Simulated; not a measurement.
# V2Cl6, PBE: a self-consistent calculation at fixed positions

Program: an electronic-structure code (development build), plane waves with its own PAW datasets. The cell is disordered. It was generated, and needn't be a real material.

## Input

Lengths are in Å, energies in eV and positions fractional. Keys for the starting density, mixing and convergence are left out.

```yaml
crystal:
  lattice:
    - [5.730184, -0.862732, 0.894704]
    - [-0.564319, 5.279536, -0.562883]
    - [0.950428, 0.295097, 6.237514]
  atoms:
    - { symbol: V, position: [0.727367, 0.695037, 0.210406] }
    - { symbol: V, position: [0.556484, 0.471907, 0.75863] }
    - { symbol: Cl, position: [0.174989, 0.756457, 0.386739] }
    - { symbol: Cl, position: [0.887548, 0.012073, 0.712385] }
    - { symbol: Cl, position: [0.440422, 0.974522, 0.004399] }
    - { symbol: Cl, position: [0.123599, 0.68088, 0.802886] }
    - { symbol: Cl, position: [0.185086, 0.261239, 0.346855] }
    - { symbol: Cl, position: [0.600739, 0.165254, 0.351687] }
kpoints:
  mp_grid: { grid: [4, 4, 3], shift: [0.5, 0.0, 0.5] }
magnetization:
  spin_polarized: false
scf:
  occupations: { method: fermi_dirac }
  lower_state_search: "off"
hamiltonian:
  pseudopotentials: { kind: paw }
  xc: pbe
basis:
  ecutwfc: 420
```

## Result

- Free energy: -12295.0996 eV per cell, -1536.8874 eV per atom (its zero depends on the PAW datasets)
- Energy extrapolated to zero smearing: -12294.8118 eV per cell
- Valence electrons: 68
- k-points at the start of the run: 24
- Spin: not polarised

Electrons near each atom are the smooth valence density's integral over a sphere (radii in Å: V 1.40, Cl 1.28). The spheres may overlap, only waves up to 11 Å⁻¹ are summed, and the values aren't ionic charges.

| Atom | Electrons |
|---|---|
| V 1 | 11.35 |
| V 2 | 11.33 |
| Cl 3 | 6.10 |
| Cl 4 | 6.10 |
| Cl 5 | 6.12 |
| Cl 6 | 6.11 |
| Cl 7 | 6.09 |
| Cl 8 | 6.15 |

Long-wave Fourier components of the smooth valence density, as the integral over the cell of the density times exp(-iG·r), in electrons:

| h k l | d, Å | Re | Im |
|---|---|---|---|
| 0 0 1 | 6.043 | -1.54 | -1.93 |
| 1 0 0 | 5.424 | -8.32 | 5.33 |
| 0 1 0 | 5.149 | -2.89 | 8.81 |
| 1 0 1 | 4.759 | -4.14 | 2.74 |
| 1 -1 0 | 4.326 | 7.85 | -8.42 |
| 1 -1 1 | 3.958 | -0.68 | -0.41 |
| 0 1 1 | 3.926 | 2.80 | 0.51 |
| 0 1 -1 | 3.912 | -2.52 | 11.3 |
| 1 0 -1 | 3.567 | -6.83 | 3.79 |
| 1 1 0 | 3.334 | 2.25 | 2.64 |
| 1 -1 -1 | 3.197 | -0.67 | -2.03 |
| 1 1 1 | 3.163 | -10.5 | 15.1 |
| 1 0 2 | 3.028 | 11.7 | -10.8 |
| 0 0 2 | 3.022 | -19.4 | 7.50 |

This state isn't known to be the ground state.
